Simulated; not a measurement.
# Zn4S8Tm4, r2SCAN: a self-consistent calculation at fixed positions

Program: an electronic-structure code (development build), plane waves with its own PAW datasets. The cell is a known structure type with other elements put in, at an estimated volume. It was generated, and needn't be a real material.

## Input

Lengths are in Å, energies in eV and positions fractional. Keys for the starting density, mixing and convergence are left out.

```yaml
crystal:
  lattice:
    - [13.247635, 0.0, 0.0]
    - [0.0, 3.937217, 0.0]
    - [0.0, 0.0, 6.267882]
  atoms:
    - { symbol: Zn, position: [0.4454, 0.25, 0.3923] }
    - { symbol: Zn, position: [0.0546, 0.75, 0.8923] }
    - { symbol: Zn, position: [0.9454, 0.25, 0.1077] }
    - { symbol: Zn, position: [0.5546, 0.75, 0.6077] }
    - { symbol: S, position: [0.2906, 0.25, 0.2261] }
    - { symbol: S, position: [0.2094, 0.75, 0.7261] }
    - { symbol: S, position: [0.7906, 0.25, 0.2739] }
    - { symbol: S, position: [0.7094, 0.75, 0.7739] }
    - { symbol: Tm, position: [0.13481, 0.25, 0.49404] }
    - { symbol: Tm, position: [0.36519, 0.75, 0.99404] }
    - { symbol: Tm, position: [0.63481, 0.25, 0.00596] }
    - { symbol: Tm, position: [0.86519, 0.75, 0.50596] }
    - { symbol: S, position: [0.4616, 0.25, 0.763] }
    - { symbol: S, position: [0.0384, 0.75, 0.263] }
    - { symbol: S, position: [0.9616, 0.25, 0.737] }
    - { symbol: S, position: [0.5384, 0.75, 0.237] }
kpoints:
  mp_grid: { grid: [2, 5, 3], shift: [0.5, 0.0, 0.5] }
magnetization:
  spin_polarized: false
scf:
  occupations: { method: fermi_dirac }
  lower_state_search: standard
hamiltonian:
  pseudopotentials: { kind: paw }
  xc: r2scan
basis:
  ecutwfc: 500
```

## Result

- Free energy: -72260.8646 eV per cell, -4516.3040 eV per atom (its zero depends on the PAW datasets)
- Energy extrapolated to zero smearing: -72260.2943 eV per cell
- Valence electrons: 188
- k-points at the start of the run: 6
- Spin: not polarised

Electrons near each atom are the smooth valence density's integral over a sphere (radii in Å: Zn 1.40, S 1.32, Tm 1.40). The spheres may overlap, only waves up to 11 Å⁻¹ are summed, and the values aren't ionic charges.

| Atom | Electrons |
|---|---|
| Zn 1 | 11.33 |
| Zn 2 | 11.33 |
| Zn 3 | 11.33 |
| Zn 4 | 11.33 |
| S 5 | 5.52 |
| S 6 | 5.52 |
| S 7 | 5.52 |
| S 8 | 5.52 |
| Tm 9 | 20.99 |
| Tm 10 | 20.99 |
| Tm 11 | 20.99 |
| Tm 12 | 20.99 |
| S 13 | 5.50 |
| S 14 | 5.50 |
| S 15 | 5.50 |
| S 16 | 5.50 |

Long-wave Fourier components of the smooth valence density, as its integral over the cell times exp(-iG·r), in electrons:

| h k l | d, Å | Re | Im |
|---|---|---|---|
| 2 0 0 | 6.624 | 23.4 | 0.00 |
| 1 0 1 | 5.666 | -24.6 | 0.00 |
| 1 0 -1 | 5.666 | -24.6 | 0.00 |
| 2 0 1 | 4.553 | 13.6 | 0.00 |
| 2 0 -1 | 4.553 | -13.6 | 0.00 |
| 3 0 1 | 3.610 | 72.6 | 0.00 |
| 3 0 -1 | 3.610 | 72.6 | 0.00 |
| 2 1 0 | 3.385 | -32.0 | 0.00 |
| 2 -1 0 | 3.385 | 32.0 | 0.00 |
| 0 1 1 | 3.334 | -24.6 | 0.00 |
| 0 1 -1 | 3.334 | 24.6 | 0.00 |
| 4 0 0 | 3.312 | -44.2 | 0.00 |
| 1 1 1 | 3.233 | 56.5 | 0.00 |
| 1 1 -1 | 3.233 | 56.5 | 0.00 |

This state isn't known to be the ground state.
